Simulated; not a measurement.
# Ni4B4Er2, PBE: a self-consistent calculation at fixed positions

Program: an electronic-structure code (development build), plane waves with its own PAW datasets. The cell is a known structure type with other elements put in, then strained and with its atoms displaced. It was generated, and needn't be a real material.

## Input

Lengths are in Å, energies in eV and positions fractional. Keys for the starting density, mixing and convergence are left out.

```yaml
crystal:
  lattice:
    - [0.014494, 4.436002, 2.768078]
    - [0.011021, -4.428957, 2.75675]
    - [5.182959, -0.001488, -2.738386]
  atoms:
    - { symbol: Ni, position: [0.735349, 0.486963, 0.975145] }
    - { symbol: Ni, position: [0.980847, 0.73884, 0.4909] }
    - { symbol: Ni, position: [0.251722, 0.498871, 0.989011] }
    - { symbol: Ni, position: [0.023106, 0.256269, 0.496489] }
    - { symbol: B, position: [0.717661, 0.808186, 0.242849] }
    - { symbol: B, position: [0.06519, 0.410469, 0.267741] }
    - { symbol: B, position: [0.307921, 0.167918, 0.712844] }
    - { symbol: B, position: [0.914516, 0.529867, 0.728995] }
    - { symbol: Er, position: [0.370542, 0.157974, 0.240929] }
    - { symbol: Er, position: [0.616163, 0.858062, 0.741295] }
kpoints:
  mp_grid: { grid: [4, 4, 4], shift: [0.5, 0.5, 0.0] }
magnetization:
  spin_polarized: false
scf:
  occupations: { method: fermi_dirac }
  lower_state_search: "off"
hamiltonian:
  pseudopotentials: { kind: paw }
  xc: pbe
basis:
  ecutwfc: 420
```

## Result

- Free energy: -48157.1793 eV per cell, -4815.7179 eV per atom (its zero depends on the PAW datasets)
- Energy extrapolated to zero smearing: -48156.5867 eV per cell
- Valence electrons: 128
- k-points at the start of the run: 32
- Spin: not polarised

Electrons near each atom are the smooth valence density's integral over a sphere (radii in Å: Ni 1.38, B 1.15, Er 1.40). The spheres may overlap, only waves up to 11 Å⁻¹ are summed, and the values aren't ionic charges.

| Atom | Electrons |
|---|---|
| Ni 1 | 18.27 |
| Ni 2 | 18.38 |
| Ni 3 | 18.04 |
| Ni 4 | 18.61 |
| B 5 | 2.85 |
| B 6 | 3.07 |
| B 7 | 2.93 |
| B 8 | 2.91 |
| Er 9 | 20.08 |
| Er 10 | 20.03 |

Long-wave Fourier components of the smooth valence density, as its integral over the cell times exp(-iG·r), in electrons:

| h k l | d, Å | Re | Im |
|---|---|---|---|
| 0 0 1 | 5.196 | -1.18 | 2.30 |
| 1 -1 0 | 4.433 | 8.32 | 0.25 |
| 1 0 0 | 4.291 | 6.64 | -1.20 |
| 0 1 0 | 4.282 | -14.2 | -3.03 |
| 1 0 -1 | 4.265 | -9.00 | 2.21 |
| 0 1 -1 | 4.258 | -3.61 | -0.33 |
| 1 -1 1 | 3.373 | -27.0 | -4.78 |
| 1 -1 -1 | 3.371 | 23.8 | 2.36 |
| 1 0 1 | 2.798 | -46.8 | -2.93 |
| 0 1 1 | 2.795 | -45.0 | -3.76 |
| 1 0 -2 | 2.776 | 45.4 | -4.47 |
| 0 1 -2 | 2.775 | -41.0 | 7.84 |
| 1 1 -1 | 2.762 | 0.82 | 0.15 |
| 0 0 2 | 2.598 | 19.2 | 4.12 |

This state isn't known to be the ground state.
